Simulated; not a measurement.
# Rb2S6Y2Zn2, r2SCAN: a self-consistent calculation at fixed positions

Program: an electronic-structure code (development build), plane waves with its own PAW datasets. The cell is a known structure type with other elements put in, then strained and with its atoms displaced. It was generated, and needn't be a real material.

## Input

Lengths are in Å, energies in eV and positions fractional. Keys for the starting density, mixing and convergence are left out.

```yaml
crystal:
  lattice:
    - [4.062084, -0.047814, -0.016795]
    - [2.122346, -7.729226, -0.060913]
    - [0.044325, -0.07258, -10.586457]
  atoms:
    - { symbol: Rb, position: [0.715407, 0.524983, 0.758532] }
    - { symbol: Rb, position: [0.259264, 0.477157, 0.250027] }
    - { symbol: S, position: [0.381102, 0.233951, 0.936232] }
    - { symbol: S, position: [0.599447, 0.751655, 0.435341] }
    - { symbol: S, position: [0.594429, 0.758343, 0.062729] }
    - { symbol: S, position: [0.364105, 0.234129, 0.559796] }
    - { symbol: "Y", position: [0.997837, 0.010251, 0.00424] }
    - { symbol: "Y", position: [0.003795, 0.991831, 0.49529] }
    - { symbol: S, position: [0.082128, 0.885944, 0.752296] }
    - { symbol: S, position: [0.959459, 0.103765, 0.255157] }
    - { symbol: Zn, position: [0.47041, 0.083298, 0.755206] }
    - { symbol: Zn, position: [0.546144, 0.925352, 0.254997] }
kpoints:
  mp_grid: { grid: [5, 3, 2], shift: [0.0, 0.0, 0.5] }
magnetization:
  spin_polarized: false
scf:
  occupations: { method: fermi_dirac }
  lower_state_search: "off"
hamiltonian:
  pseudopotentials: { kind: paw }
  xc: r2scan
basis:
  ecutwfc: 500
```

## Result

- Free energy: -26382.3337 eV per cell, -2198.5278 eV per atom (its zero depends on the PAW datasets)
- Energy extrapolated to zero smearing: -26382.3337 eV per cell
- Valence electrons: 100
- k-points at the start of the run: 15
- Spin: not polarised

Electrons near each atom are the smooth valence density's integral over a sphere (radii in Å: Rb 1.40, S 1.32, Y 1.40, Zn 1.40). The spheres may overlap, only waves up to 11 Å⁻¹ are summed, and the values aren't ionic charges.

| Atom | Electrons |
|---|---|
| Rb 1 | 7.44 |
| Rb 2 | 7.44 |
| S 3 | 5.42 |
| S 4 | 5.36 |
| S 5 | 5.32 |
| S 6 | 5.33 |
| Y 7 | 8.74 |
| Y 8 | 8.74 |
| S 9 | 5.36 |
| S 10 | 5.44 |
| Zn 11 | 11.34 |
| Zn 12 | 11.34 |

Long-wave Fourier components of the smooth valence density, as its integral over the cell times exp(-iG·r), in electrons:

| h k l | d, Å | Re | Im |
|---|---|---|---|
| 0 0 1 | 10.585 | 0.31 | -0.68 |
| 0 1 0 | 7.703 | 32.9 | -0.17 |
| 0 1 1 | 6.269 | 9.34 | -1.65 |
| 0 1 -1 | 6.189 | -9.83 | -0.34 |
| 0 0 2 | 5.293 | -13.7 | 2.78 |
| 0 1 2 | 4.390 | 3.25 | 0.67 |
| 0 1 -2 | 4.335 | 3.07 | -0.79 |
| 1 1 0 | 3.950 | -8.41 | -0.87 |
| 1 0 0 | 3.904 | -11.2 | -1.29 |
| 0 2 0 | 3.852 | 20.2 | -1.77 |
| 1 1 1 | 3.715 | -0.22 | 0.23 |
| 1 1 -1 | 3.687 | 0.53 | -0.81 |
| 1 0 1 | 3.668 | -0.17 | -0.83 |
| 1 0 -1 | 3.658 | -0.73 | 1.83 |

This state isn't known to be the ground state.
